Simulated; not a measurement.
# Sm3, r2SCAN: a self-consistent calculation at fixed positions

Program: an electronic-structure code (development build), plane waves with its own PAW datasets. The system is an isolated atom, molecule or cluster in a periodic box.

## Input

Lengths are in Å, energies in eV and positions fractional. Keys for the starting density, mixing and convergence are left out.

```yaml
crystal:
  lattice:
    - [11.580452, 0.0, 0.0]
    - [0.0, 11.321866, 0.0]
    - [0.0, 0.0, 12.116446]
  atoms:
    - { symbol: Sm, position: [0.492982537, 0.431612431, 0.612274502] }
    - { symbol: Sm, position: [0.405671137, 0.585063543, 0.43215597] }
    - { symbol: Sm, position: [0.594328863, 0.414936457, 0.387725498] }
kpoints:
  mp_grid: { grid: [1, 1, 1], shift: [0.0, 0.0, 0.0] }
magnetization:
  spin_polarized: false
scf:
  occupations: { method: fermi_dirac, width: 0.0347 }
hamiltonian:
  pseudopotentials: { kind: paw }
  xc: r2scan
basis:
  ecutwfc: 500
```

## Result

- Free energy: -24751.3049 eV per cell, -8250.4350 eV per atom (its zero depends on the PAW datasets)
- Energy extrapolated to zero smearing: -24751.2482 eV per cell
- Valence electrons: 48
- k-points at the start of the run: 1
- Spin: not polarised

Electrons near each atom are the smooth valence density's integral over a sphere (radii in Å: Sm 1.40). The spheres may overlap, only waves up to 11 Å⁻¹ are summed, and the values aren't ionic charges.

| Atom | Electrons |
|---|---|
| Sm 1 | 13.87 |
| Sm 2 | 13.88 |
| Sm 3 | 13.87 |

Long-wave Fourier components of the smooth valence density, as its integral over the cell times exp(-iG·r), in electrons:

| h k l | d, Å | Re | Im |
|---|---|---|---|
| 0 0 1 | 12.116 | -37.2 | -6.26 |
| 1 0 0 | 11.581 | -40.3 | -0.66 |
| 0 1 0 | 11.322 | -39.8 | -6.29 |
| 1 0 1 | 8.372 | 33.5 | 5.09 |
| 1 0 -1 | 8.372 | 29.0 | -1.80 |
| 0 1 1 | 8.272 | 33.0 | 8.25 |
| 0 1 -1 | 8.272 | 28.8 | -1.15 |
| 1 1 0 | 8.096 | 41.5 | 6.56 |
| 1 -1 0 | 8.096 | 26.0 | -5.35 |
| 1 1 1 | 6.731 | -36.6 | -11.6 |
| 1 1 -1 | 6.731 | -28.2 | 1.66 |
| 1 -1 1 | 6.731 | -19.6 | 3.87 |
| 1 -1 -1 | 6.731 | -20.4 | 0.45 |
| 0 0 2 | 6.058 | 13.5 | 9.92 |

This state isn't known to be the ground state.
